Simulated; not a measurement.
# Pb4P6I2, PBE: a self-consistent calculation at fixed positions

Program: an electronic-structure code (development build), plane waves with its own PAW datasets. The cell is a slab in vacuum. It was generated, and needn't be a real material.

## Input

Lengths are in Å, energies in eV and positions fractional. Keys for the starting density, mixing and convergence are left out.

```yaml
crystal:
  lattice:
    - [6.328372, 0.0, 0.0]
    - [-0.350179, 7.702261, 0.0]
    - [0.0, 0.0, 19.420265]
  atoms:
    - { symbol: Pb, position: [0.94842, 0.083423, 0.23363] }
    - { symbol: Pb, position: [0.270027, 0.621126, 0.324806] }
    - { symbol: Pb, position: [0.361559, 0.959162, 0.057678] }
    - { symbol: Pb, position: [0.699503, 0.498351, 0.159043] }
    - { symbol: P, position: [0.931837, 0.794767, 0.315877] }
    - { symbol: P, position: [0.88722, 0.177453, 0.011002] }
    - { symbol: P, position: [0.004135, 0.004293, 0.097419] }
    - { symbol: P, position: [0.652122, 0.579572, 0.295215] }
    - { symbol: P, position: [0.587656, 0.24482, 0.056727] }
    - { symbol: P, position: [0.699212, 0.760837, 0.096526] }
    - { symbol: I, position: [0.488655, 0.028724, 0.23809] }
    - { symbol: I, position: [0.182595, 0.493377, 0.148802] }
kpoints:
  mp_grid: { grid: [3, 3, 1], shift: [0.0, 0.5, 0.0] }
magnetization:
  spin_polarized: false
scf:
  occupations: { method: fermi_dirac }
  lower_state_search: "off"
hamiltonian:
  pseudopotentials: { kind: paw }
  xc: pbe
basis:
  ecutwfc: 420
```

## Result

- Free energy: -67180.2614 eV per cell, -5598.3551 eV per atom (its zero depends on the PAW datasets)
- Energy extrapolated to zero smearing: -67180.1131 eV per cell
- Valence electrons: 120
- k-points at the start of the run: 5
- Spin: not polarised

Electrons near each atom are the smooth valence density's integral over a sphere (radii in Å: Pb 1.40, P 1.39, I 1.40). The spheres may overlap, only waves up to 11 Å⁻¹ are summed, and the values aren't ionic charges.

| Atom | Electrons |
|---|---|
| Pb 1 | 11.95 |
| Pb 2 | 11.98 |
| Pb 3 | 12.08 |
| Pb 4 | 12.10 |
| P 5 | 4.31 |
| P 6 | 4.41 |
| P 7 | 4.51 |
| P 8 | 4.33 |
| P 9 | 4.44 |
| P 10 | 4.36 |
| I 11 | 15.09 |
| I 12 | 15.06 |

Long-wave Fourier components of the smooth valence density, as its integral over the cell times exp(-iG·r), in electrons:

| h k l | d, Å | Re | Im |
|---|---|---|---|
| 0 0 1 | 19.420 | 40.8 | -89.3 |
| 0 0 2 | 9.710 | -32.5 | -36.6 |
| 0 1 0 | 7.702 | 5.07 | 4.13 |
| 0 1 1 | 7.160 | 13.0 | -8.22 |
| 0 1 -1 | 7.160 | 2.23 | -9.11 |
| 0 0 3 | 6.473 | -4.92 | 2.54 |
| 1 0 0 | 6.322 | -6.73 | -6.88 |
| 0 1 2 | 6.034 | -6.33 | -2.25 |
| 0 1 -2 | 6.034 | 13.6 | -4.10 |
| 1 0 1 | 6.011 | -8.23 | 5.25 |
| 1 0 -1 | 6.011 | 1.20 | -3.22 |
| 1 0 2 | 5.298 | 2.60 | 0.44 |
| 1 0 -2 | 5.298 | -3.21 | -3.20 |
| 1 -1 0 | 4.999 | -14.0 | 7.12 |

This state isn't known to be the ground state.
